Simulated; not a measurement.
# Al2Ag2, a composed functional: a self-consistent calculation at fixed positions

Program: an electronic-structure code (development build), plane waves with its own PAW datasets. The cell is strained, with displaced atoms. It was generated, and needn't be a real material.

## Input

Lengths are in Å, energies in eV and positions fractional. Keys for the starting density, mixing and convergence are left out.

```yaml
crystal:
  lattice:
    - [3.092366, -0.062992, -0.021772]
    - [-1.600736, 2.579331, 0.058026]
    - [-1.629939, 1.044709, 9.034671]
  atoms:
    - { symbol: Al, position: [0.199264, 0.551638, 0.123746] }
    - { symbol: Al, position: [0.68869, 0.356038, 0.881671] }
    - { symbol: Ag, position: [0.885945, 0.208096, 0.602043] }
    - { symbol: Ag, position: [0.071239, 0.867595, 0.367086] }
kpoints:
  mp_grid: { grid: [7, 7, 2], shift: [0.5, 0.5, 0.5] }
magnetization:
  spin_polarized: false
scf:
  occupations: { method: methfessel_paxton, width: 0.1123 }
  lower_state_search: "off"
hamiltonian:
  pseudopotentials: { kind: paw }
  xc:
    exchange: { pbe: { weight: 1.0, kappa: 0.668, mu: 0.1311 } }
    correlation: pbesol
basis:
  ecutwfc: 420
```

## Result

- Free energy: -16105.0140 eV per cell, -4026.2535 eV per atom (its zero depends on the PAW datasets)
- Energy extrapolated to zero smearing: -16105.0136 eV per cell
- Valence electrons: 44
- k-points at the start of the run: 49
- Spin: not polarised

Electrons near each atom are the smooth valence density's integral over a sphere (radii in Å: Al 1.40, Ag 1.40). The spheres may overlap, only waves up to 11 Å⁻¹ are summed, and the values aren't ionic charges.

| Atom | Electrons |
|---|---|
| Al 1 | 2.09 |
| Al 2 | 1.99 |
| Ag 3 | 18.10 |
| Ag 4 | 18.18 |

Long-wave Fourier components of the smooth valence density, as its integral over the cell times exp(-iG·r), in electrons:

| h k l | d, Å | Re | Im |
|---|---|---|---|
| 0 0 1 | 9.003 | -23.0 | -2.65 |
| 0 0 2 | 4.502 | 3.09 | 0.55 |
| 0 0 3 | 3.001 | 14.0 | 4.40 |
| 1 -1 -1 | 2.686 | 15.7 | 4.55 |
| 1 -1 0 | 2.624 | -1.97 | -0.66 |
| 1 0 0 | 2.584 | 18.5 | 2.49 |
| 1 0 -1 | 2.544 | -5.22 | -0.13 |
| 1 -1 -2 | 2.527 | -21.7 | -3.89 |
| 0 1 0 | 2.525 | 9.97 | -2.55 |
| 0 1 1 | 2.518 | 4.98 | -0.72 |
| 1 0 1 | 2.428 | -20.2 | -4.77 |
| 1 -1 1 | 2.380 | -11.2 | -5.70 |
| 0 1 -1 | 2.353 | -18.1 | 6.29 |
| 0 1 2 | 2.335 | -16.7 | 0.71 |

This state isn't known to be the ground state.
